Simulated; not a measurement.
# YRu2O4, PBE: a self-consistent calculation at fixed positions

Program: an electronic-structure code (development build), plane waves with its own PAW datasets. The cell is a known structure type with other elements put in, then strained and with its atoms displaced. It was generated, and needn't be a real material.

## Input

Lengths are in Å, energies in eV and positions fractional. Keys for the starting density, mixing and convergence are left out.

```yaml
crystal:
  lattice:
    - [3.519961, 0.000368, 0.003209]
    - [-1.759662, 3.054342, -0.003454]
    - [0.007648, -2.041576, 8.589645]
  atoms:
    - { symbol: "Y", position: [0.001454, 0.998505, 0.003494] }
    - { symbol: Ru, position: [0.226031, 0.432034, 0.643206] }
    - { symbol: Ru, position: [0.779929, 0.566348, 0.350456] }
    - { symbol: O, position: [0.10115, 0.253937, 0.382296] }
    - { symbol: O, position: [0.880212, 0.741115, 0.612903] }
    - { symbol: O, position: [0.286403, 0.579195, 0.872046] }
    - { symbol: O, position: [0.702259, 0.412816, 0.127877] }
kpoints:
  mp_grid: { grid: [6, 6, 2], shift: [0.0, 0.0, 0.0] }
magnetization:
  spin_polarized: false
scf:
  occupations: { method: gaussian, width: 0.0836 }
  lower_state_search: "off"
hamiltonian:
  pseudopotentials: { kind: paw }
  xc: pbe
basis:
  ecutwfc: 420
```

## Result

- Free energy: -17874.8283 eV per cell, -2553.5469 eV per atom (its zero depends on the PAW datasets)
- Energy extrapolated to zero smearing: -17874.8187 eV per cell
- Valence electrons: 67
- k-points at the start of the run: 40
- Spin: not polarised

Electrons near each atom are the smooth valence density's integral over a sphere (radii in Å: Y 1.40, Ru 1.40, O 0.95). The spheres may overlap, only waves up to 11 Å⁻¹ are summed, and the values aren't ionic charges.

| Atom | Electrons |
|---|---|
| Y 1 | 8.99 |
| Ru 2 | 15.29 |
| Ru 3 | 15.40 |
| O 4 | 5.67 |
| O 5 | 5.67 |
| O 6 | 5.74 |
| O 7 | 5.79 |

Long-wave Fourier components of the smooth valence density, as its integral over the cell times exp(-iG·r), in electrons:

| h k l | d, Å | Re | Im |
|---|---|---|---|
| 0 0 1 | 8.588 | -8.87 | -0.69 |
| 0 0 2 | 4.294 | 1.72 | -0.51 |
| 0 1 -1 | 3.034 | 13.7 | 0.04 |
| 1 0 0 | 3.029 | 13.0 | 0.19 |
| 1 -1 0 | 3.028 | 13.2 | -0.03 |
| 0 1 0 | 2.971 | -20.3 | -0.24 |
| 1 -1 1 | 2.969 | -19.6 | -0.18 |
| 1 0 -1 | 2.967 | -20.9 | 0.40 |
| 0 0 3 | 2.863 | 20.3 | 0.89 |
| 0 1 -2 | 2.761 | 12.3 | 0.09 |
| 1 0 1 | 2.758 | 13.0 | -0.59 |
| 1 -1 -1 | 2.754 | 12.0 | -0.65 |
| 1 -1 2 | 2.627 | 5.55 | -0.55 |
| 0 1 1 | 2.626 | 6.32 | -0.04 |

This state isn't known to be the ground state.
